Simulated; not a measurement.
# OTa, a composed functional with spin-orbit coupling: a self-consistent calculation at fixed positions

Program: an electronic-structure code (development build), plane waves with its own PAW datasets. The cell is a known structure type with other elements put in, at an estimated volume. It was generated, and needn't be a real material.

## Input

Lengths are in Å, energies in eV and positions fractional. Keys for the starting density, mixing and convergence are left out.

```yaml
crystal:
  lattice:
    - [0.0, 2.150023, 2.150023]
    - [2.150023, 0.0, 2.150023]
    - [2.150023, 2.150023, 0.0]
  atoms:
    - { symbol: O, position: [0.5, 0.5, 0.5] }
    - { symbol: Ta, position: [0.0, 0.0, 0.0] }
kpoints:
  mp_grid: { grid: [4, 4, 4], shift: [0, 0, 0] }
magnetization:
  noncollinear: true
  spin_orbit: true
scf:
  occupations: { method: fermi_dirac, width: 0.0614 }
hamiltonian:
  pseudopotentials: { kind: paw_fr }
  xc:
    exchange: pbe
    correlation: pbe
    exx: { coeff: 0.494, omega: 0.204 }
basis:
  ecutwfc: 420
```

## Result

The hybrid ran on the mesh above. Its free energy and density were then corrected to a 7×7×7 mesh, by adding the change that a PBE run showed between the two meshes.

- Free energy: -10487.0585 eV per cell, -5243.5292 eV per atom (its zero depends on the PAW datasets)
- Valence electrons: 19
- Spin: spinor wavefunctions, with every site's spin moment under 0.01 μB

Electrons near each atom are the smooth valence density's integral over a sphere (radii in Å: O 0.95, Ta 1.40). The spheres may overlap, only waves up to 11 Å⁻¹ are summed, and the values aren't ionic charges.

| Atom | Electrons |
|---|---|
| O 1 | 5.98 |
| Ta 2 | 11.78 |

Long-wave Fourier components of the smooth valence density, as its integral over the cell times exp(-iG·r), in electrons:

| h k l | d, Å | Re | Im |
|---|---|---|---|
| 0 0 1 | 2.483 | 1.29 | 0.00 |
| 0 1 0 | 2.483 | 1.29 | 0.00 |
| 1 0 0 | 2.483 | 1.31 | 0.00 |
| 1 1 1 | 2.483 | 1.29 | 0.00 |
| 1 1 0 | 2.150 | 7.26 | 0.00 |
| 0 1 1 | 2.150 | 7.26 | 0.00 |
| 1 0 1 | 2.150 | 7.26 | 0.00 |
| 1 2 1 | 1.520 | 3.53 | 0.00 |
| 1 -1 0 | 1.520 | 3.56 | 0.00 |
| 2 1 1 | 1.520 | 3.56 | 0.00 |
| 0 1 -1 | 1.520 | 3.53 | 0.00 |
| 1 0 -1 | 1.520 | 3.56 | 0.00 |
| 1 1 2 | 1.520 | 3.53 | 0.00 |
| 0 2 1 | 1.296 | -0.52 | 0.00 |

This state isn't known to be the ground state.
